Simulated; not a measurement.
# Li6Lu2, r2SCAN: a self-consistent calculation at fixed positions

Program: an electronic-structure code (development build), plane waves with its own PAW datasets. The cell is a known structure type with other elements put in, at an estimated volume. It was generated, and needn't be a real material.

## Input

Lengths are in Å, energies in eV and positions fractional. Keys for the starting density, mixing and convergence are left out.

```yaml
crystal:
  lattice:
    - [4.994351, 0.0, 0.0]
    - [0.0, 4.994351, 0.0]
    - [0.0, 0.0, 4.994351]
  atoms:
    - { symbol: Li, position: [0.25, 0.0, 0.5] }
    - { symbol: Li, position: [0.5, 0.75, 0.0] }
    - { symbol: Li, position: [0.75, 0.0, 0.5] }
    - { symbol: Li, position: [0.5, 0.25, 0.0] }
    - { symbol: Li, position: [0.0, 0.5, 0.75] }
    - { symbol: Li, position: [0.0, 0.5, 0.25] }
    - { symbol: Lu, position: [0.0, 0.0, 0.0] }
    - { symbol: Lu, position: [0.5, 0.5, 0.5] }
kpoints:
  mp_grid: { grid: [4, 4, 4], shift: [0.5, 0.5, 0.5] }
magnetization:
  spin_polarized: false
scf:
  occupations: { method: methfessel_paxton, width: 0.0149 }
  lower_state_search: "off"
hamiltonian:
  pseudopotentials: { kind: paw }
  xc: r2scan
basis:
  ecutwfc: 500
```

## Result

- Free energy: -30714.9787 eV per cell, -3839.3723 eV per atom (its zero depends on the PAW datasets)
- Energy extrapolated to zero smearing: -30714.9787 eV per cell
- Valence electrons: 68
- k-points at the start of the run: 4
- Spin: not polarised

Electrons near each atom are the smooth valence density's integral over a sphere (radii in Å: Li 1.40, Lu 1.40). The spheres may overlap, only waves up to 11 Å⁻¹ are summed, and the values aren't ionic charges.

| Atom | Electrons |
|---|---|
| Li 1 | 2.98 |
| Li 2 | 2.98 |
| Li 3 | 2.98 |
| Li 4 | 2.98 |
| Li 5 | 2.98 |
| Li 6 | 2.98 |
| Lu 7 | 22.89 |
| Lu 8 | 22.89 |

Long-wave Fourier components of the smooth valence density, as its integral over the cell times exp(-iG·r), in electrons:

| h k l | d, Å | Re | Im |
|---|---|---|---|
| 0 1 1 | 3.531 | 33.1 | 0.00 |
| 0 1 -1 | 3.531 | 33.1 | 0.00 |
| 1 0 1 | 3.531 | 33.1 | 0.00 |
| 1 0 -1 | 3.531 | 33.1 | 0.00 |
| 1 1 0 | 3.531 | 33.1 | 0.00 |
| 1 -1 0 | 3.531 | 33.1 | 0.00 |
| 0 0 2 | 2.497 | 33.7 | 0.00 |
| 0 2 0 | 2.497 | 33.7 | 0.00 |
| 2 0 0 | 2.497 | 33.7 | 0.00 |
| 0 1 2 | 2.233 | 6.12 | 0.00 |
| 0 1 -2 | 2.233 | 6.12 | 0.00 |
| 0 2 1 | 2.233 | -6.12 | 0.00 |
| 0 2 -1 | 2.233 | -6.12 | 0.00 |
| 1 0 2 | 2.233 | -6.12 | 0.00 |

This state isn't known to be the ground state.
